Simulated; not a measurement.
# DyS2Rb, PBE: a self-consistent calculation at fixed positions

Program: an electronic-structure code (development build), plane waves with its own PAW datasets. The cell is strained, with displaced atoms. It was generated, and needn't be a real material.

## Input

Lengths are in Å, energies in eV and positions fractional. Keys for the starting density, mixing and convergence are left out.

```yaml
crystal:
  lattice:
    - [2.126, 3.602578, -0.043976]
    - [-1.971745, 3.513519, 0.018619]
    - [-0.169027, -2.399539, 8.002685]
  atoms:
    - { symbol: Dy, position: [0.516262, 0.563311, 0.500013] }
    - { symbol: S, position: [0.257352, 0.192663, 0.696656] }
    - { symbol: S, position: [0.804156, 0.772751, 0.303694] }
    - { symbol: Rb, position: [0.99639, 0.989592, 0.015554] }
kpoints:
  mp_grid: { grid: [5, 5, 3], shift: [0.5, 0.0, 0.5] }
magnetization:
  spin_polarized: true
scf:
  occupations: { method: fermi_dirac, width: 0.013 }
hamiltonian:
  pseudopotentials: { kind: paw }
  xc: pbe
basis:
  ecutwfc: 420
```

## Result

- Free energy: -15683.6604 eV per cell, -3920.9151 eV per atom (its zero depends on the PAW datasets)
- Energy extrapolated to zero smearing: -15683.6604 eV per cell
- Valence electrons: 41
- k-points at the start of the run: 38
- Spin: collinear
- Total spin moment of the cell: about 5.0 μB

Electrons near each atom are the smooth valence density's integral over a sphere (radii in Å: Dy 1.40, S 1.32, Rb 1.40). The spheres may overlap, only waves up to 11 Å⁻¹ are summed, and the values aren't ionic charges. The spin moments are the program's own, from other spheres that don't overlap.

| Atom | Electrons | Spin moment, μB |
|---|---|---|
| Dy 1 | 17.70 | 4.81 |
| S 2 | 5.35 | 0.04 |
| S 3 | 5.34 | 0.04 |
| Rb 4 | 7.47 | 0.00 |

Long-wave Fourier components of the smooth valence density, as the integral over the cell of the density times exp(-iG·r), in electrons:

| h k l | d, Å | Re | Im |
|---|---|---|---|
| 0 0 1 | 7.991 | -14.2 | -0.75 |
| 0 0 2 | 3.996 | 14.0 | -1.07 |
| 1 0 0 | 3.560 | -7.78 | 1.34 |
| 1 1 -1 | 3.520 | -7.64 | 7.60 |
| 1 0 -1 | 3.490 | 12.1 | 0.48 |
| 0 1 0 | 3.458 | -6.01 | 5.84 |
| 1 1 0 | 3.403 | 10.7 | -5.61 |
| 0 1 -1 | 3.325 | 10.8 | -5.16 |
| 1 1 -2 | 3.066 | 20.7 | -5.35 |
| 1 0 1 | 3.057 | 21.7 | -2.57 |
| 0 1 1 | 3.041 | 20.4 | -4.51 |
| 1 0 -2 | 2.929 | -5.76 | 1.61 |
| 1 1 1 | 2.848 | -3.44 | 5.53 |
| 0 1 -2 | 2.789 | -5.42 | 5.83 |

This state isn't known to be the ground state. An open f shell has many self-consistent states, and a run often ends in a higher one.
